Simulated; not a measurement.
# Ni2Mn6N2NbPd, PBE: a self-consistent calculation at fixed positions

Program: an electronic-structure code (development build), plane waves with its own PAW datasets. The cell is a stack of two films. It was generated, and needn't be a real material.

## Input

Lengths are in Å, energies in eV and positions fractional. Keys for the starting density, mixing and convergence are left out.

```yaml
crystal:
  lattice:
    - [3.539482, 0.009139, 0.019875]
    - [-0.009139, -3.476481, 0.043085]
    - [0.07171, -0.15545, 12.668367]
  atoms:
    - { symbol: Ni, position: [0.303551, 0.886664, 0.28022] }
    - { symbol: Ni, position: [0.292243, 0.893319, 0.66267] }
    - { symbol: Mn, position: [0.798261, 0.3847, 0.283136] }
    - { symbol: Mn, position: [0.789161, 0.391086, 0.661565] }
    - { symbol: Mn, position: [0.805289, 0.892618, 0.09416] }
    - { symbol: Mn, position: [0.797396, 0.897345, 0.471581] }
    - { symbol: Mn, position: [0.292086, 0.38805, 0.094028] }
    - { symbol: Mn, position: [0.285103, 0.391632, 0.471777] }
    - { symbol: "N", position: [0.796745, 0.383259, 0.093655] }
    - { symbol: "N", position: [0.79293, 0.381704, 0.473519] }
    - { symbol: Nb, position: [0.426067, 0.74565, 0.929072] }
    - { symbol: Pd, position: [0.923289, 0.24939, 0.830708] }
kpoints:
  mp_grid: { grid: [5, 5, 2], shift: [0.5, 0.0, 0.5] }
magnetization:
  spin_polarized: false
scf:
  occupations: { method: fermi_dirac }
  lower_state_search: "off"
hamiltonian:
  pseudopotentials: { kind: paw }
  xc: pbe
basis:
  ecutwfc: 420
```

## Result

- Free energy: -47359.8523 eV per cell, -3946.6544 eV per atom (its zero depends on the PAW datasets)
- Energy extrapolated to zero smearing: -47359.4380 eV per cell
- Valence electrons: 167
- k-points at the start of the run: 25
- Spin: not polarised

Electrons near each atom are the smooth valence density's integral over a sphere (radii in Å: Ni 1.38, Mn 1.40, N 1.02, Nb 1.40, Pd 1.40). The spheres may overlap, only waves up to 11 Å⁻¹ are summed, and the values aren't ionic charges.

| Atom | Electrons |
|---|---|
| Ni 1 | 17.51 |
| Ni 2 | 17.47 |
| Mn 3 | 14.35 |
| Mn 4 | 14.58 |
| Mn 5 | 16.00 |
| Mn 6 | 15.83 |
| Mn 7 | 15.89 |
| Mn 8 | 15.65 |
| N 9 | 5.46 |
| N 10 | 5.50 |
| Nb 11 | 11.25 |
| Pd 12 | 17.42 |

Long-wave Fourier components of the smooth valence density, as its integral over the cell times exp(-iG·r), in electrons:

| h k l | d, Å | Re | Im |
|---|---|---|---|
| 0 0 1 | 12.665 | -8.82 | -8.50 |
| 0 0 2 | 6.332 | -1.41 | -11.6 |
| 0 0 3 | 4.222 | 0.64 | -9.11 |
| 1 0 0 | 3.539 | 5.76 | 2.99 |
| 0 1 0 | 3.476 | 0.15 | -6.63 |
| 1 0 1 | 3.419 | -1.83 | 7.15 |
| 1 0 -1 | 3.399 | 1.54 | -4.90 |
| 0 1 1 | 3.373 | 4.73 | 1.42 |
| 0 1 -1 | 3.331 | -7.79 | -1.43 |
| 0 0 4 | 3.166 | -2.80 | -3.01 |
| 1 0 2 | 3.104 | -7.85 | 7.01 |
| 0 1 2 | 3.079 | -2.51 | 3.99 |
| 1 0 -2 | 3.075 | -2.83 | -0.04 |
| 0 1 -2 | 3.016 | -11.2 | 4.50 |

This state isn't known to be the ground state.
